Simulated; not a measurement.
# O2W2Cu2, PBE: a self-consistent calculation at fixed positions

Program: an electronic-structure code (development build), plane waves with its own PAW datasets. The cell is a known structure type with other elements put in, at an estimated volume. It was generated, and needn't be a real material.

## Input

Lengths are in Å, energies in eV and positions fractional. Keys for the starting density, mixing and convergence are left out.

```yaml
crystal:
  lattice:
    - [-4.419271, 0.0, 0.0]
    - [0.0, 0.0, 5.125694]
    - [0.0, 4.447945, 2.562847]
  atoms:
    - { symbol: O, position: [0.75, 0.1337, 0.7342] }
    - { symbol: O, position: [0.25, 0.8679, 0.2658] }
    - { symbol: W, position: [0.75, 0.6725, 0.655], spin: 1, spin_axis: [-0.44721, 0.77499, 0.44653] }
    - { symbol: W, position: [0.25, 0.3275, 0.345], spin: 1, spin_axis: [-0.44721, -0.77499, -0.44653] }
    - { symbol: Cu, position: [0.0, 0.0062, 0.0], spin: 1, spin_axis: [-0.44721, 0.77499, 0.44653] }
    - { symbol: Cu, position: [0.5, 0.0062, 0.0], spin: 1, spin_axis: [-0.44721, -0.77499, -0.44653] }
kpoints:
  mp_grid: { grid: [4, 4, 4], shift: [0.5, 0.0, 0.0] }
magnetization:
  noncollinear: true
  spin_orbit: false
scf:
  occupations: { method: fermi_dirac }
hamiltonian:
  pseudopotentials: { kind: paw }
  xc: pbe
basis:
  ecutwfc: 420
```

## Result

- Free energy: -35139.5601 eV per cell, -5856.5933 eV per atom (its zero depends on the PAW datasets)
- Energy extrapolated to zero smearing: -35139.5003 eV per cell
- Valence electrons: 78
- k-points at the start of the run: 20
- Spin: spinor wavefunctions
- Total spin moment of the cell: about (0.0, 0.0, 0.0) μB

Electrons near each atom are the smooth valence density's integral over a sphere (radii in Å: O 0.95, W 1.40, Cu 1.40). The spheres may overlap, only waves up to 11 Å⁻¹ are summed, and the values aren't ionic charges. The spin moments are the program's own, under a smooth weight round each atom that overlaps its neighbours', so an atom can show some of a neighbour's spin and they needn't add up to the total.

| Atom | Electrons | Spin moment (x, y, z), μB |
|---|---|---|
| O 1 | 5.95 | 0.00, -0.03, -0.01 |
| O 2 | 5.95 | 0.00, 0.03, 0.01 |
| W 3 | 11.85 | 0.00, 1.87, 1.07 |
| W 4 | 11.85 | 0.00, -1.87, -1.07 |
| Cu 5 | 20.80 | 0.00, 0.00, 0.00 |
| Cu 6 | 20.80 | 0.00, 0.00, 0.00 |

Long-wave Fourier components of the smooth valence density, as its integral over the cell times exp(-iG·r), in electrons:

| h k l | d, Å | Re | Im |
|---|---|---|---|
| 0 0 1 | 4.448 | 20.9 | 0.00 |
| 0 1 0 | 4.441 | 30.5 | -1.33 |
| 0 1 1 | 4.441 | 30.5 | -1.33 |
| 1 0 1 | 3.135 | -21.4 | 0.00 |
| 1 0 -1 | 3.135 | 21.4 | 0.00 |
| 1 1 0 | 3.133 | -6.74 | -0.03 |
| 1 1 1 | 3.133 | 6.74 | 0.03 |
| 1 -1 0 | 3.133 | 6.74 | -0.03 |
| 1 -1 -1 | 3.133 | -6.74 | 0.03 |
| 0 1 2 | 2.567 | 32.3 | -1.01 |
| 0 1 -1 | 2.567 | 32.3 | -1.01 |
| 0 2 1 | 2.563 | 46.7 | -2.16 |
| 0 0 2 | 2.224 | 14.4 | 0.00 |
| 0 2 0 | 2.221 | 18.3 | -1.90 |

This state isn't known to be the ground state.
